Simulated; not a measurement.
# Br6Cr2Cs2, r2SCAN: a self-consistent calculation at fixed positions

Program: an electronic-structure code (development build), plane waves with its own PAW datasets. The cell is strained, with displaced atoms. It was generated, and needn't be a real material.

## Input

Lengths are in Å, energies in eV and positions fractional. Keys for the starting density, mixing and convergence are left out.

```yaml
crystal:
  lattice:
    - [3.777943, 6.56879, 0.19997]
    - [-3.81003, 6.587316, 0.074615]
    - [0.10748, 0.135926, 6.542624]
  atoms:
    - { symbol: Br, position: [0.160639, 0.661922, 0.286589] }
    - { symbol: Br, position: [0.288344, 0.8483, 0.779557] }
    - { symbol: Br, position: [0.173362, 0.137649, 0.279427] }
    - { symbol: Br, position: [0.818985, 0.342409, 0.752921] }
    - { symbol: Br, position: [0.667355, 0.159703, 0.284694] }
    - { symbol: Br, position: [0.826965, 0.83261, 0.770728] }
    - { symbol: Cr, position: [0.024568, 0.00942, 0.007534] }
    - { symbol: Cr, position: [0.000171, 0.003422, 0.496217] }
    - { symbol: Cs, position: [0.319908, 0.336016, 0.738696] }
    - { symbol: Cs, position: [0.625623, 0.666813, 0.247651] }
kpoints:
  mp_grid: { grid: [3, 3, 3], shift: [0.5, 0.0, 0.5] }
magnetization:
  spin_polarized: false
scf:
  occupations: { method: fermi_dirac, width: 0.0356 }
  lower_state_search: "off"
hamiltonian:
  pseudopotentials: { kind: paw }
  xc: r2scan
basis:
  ecutwfc: 500
```

## Result

- Free energy: -34902.6917 eV per cell, -3490.2692 eV per atom (its zero depends on the PAW datasets)
- Energy extrapolated to zero smearing: -34902.6539 eV per cell
- Valence electrons: 88
- k-points at the start of the run: 14
- Spin: not polarised

Electrons near each atom are the smooth valence density's integral over a sphere (radii in Å: Br 1.40, Cr 1.40, Cs 1.40). The spheres may overlap, only waves up to 11 Å⁻¹ are summed, and the values aren't ionic charges.

| Atom | Electrons |
|---|---|
| Br 1 | 6.10 |
| Br 2 | 6.24 |
| Br 3 | 6.18 |
| Br 4 | 6.09 |
| Br 5 | 6.10 |
| Br 6 | 6.07 |
| Cr 7 | 13.04 |
| Cr 8 | 12.98 |
| Cs 9 | 6.67 |
| Cs 10 | 6.68 |

Long-wave Fourier components of the smooth valence density, as its integral over the cell times exp(-iG·r), in electrons:

| h k l | d, Å | Re | Im |
|---|---|---|---|
| 0 1 0 | 6.587 | 25.2 | -0.38 |
| 1 1 0 | 6.574 | 26.2 | -3.21 |
| 1 0 0 | 6.553 | 24.1 | -3.40 |
| 0 0 1 | 6.536 | -2.14 | -0.68 |
| 1 0 1 | 4.746 | -0.04 | 0.82 |
| 1 1 1 | 4.735 | -2.62 | -5.89 |
| 0 1 -1 | 4.658 | -1.33 | 3.41 |
| 0 1 1 | 4.621 | 2.03 | 0.25 |
| 1 1 -1 | 4.541 | 1.61 | -2.00 |
| 1 0 -1 | 4.517 | -0.73 | -2.25 |
| 1 2 0 | 3.804 | 21.3 | -3.15 |
| 1 -1 0 | 3.792 | 21.6 | -1.98 |
| 2 1 0 | 3.785 | 20.7 | -3.20 |
| 2 1 1 | 3.353 | 1.10 | -3.53 |

This state isn't known to be the ground state.
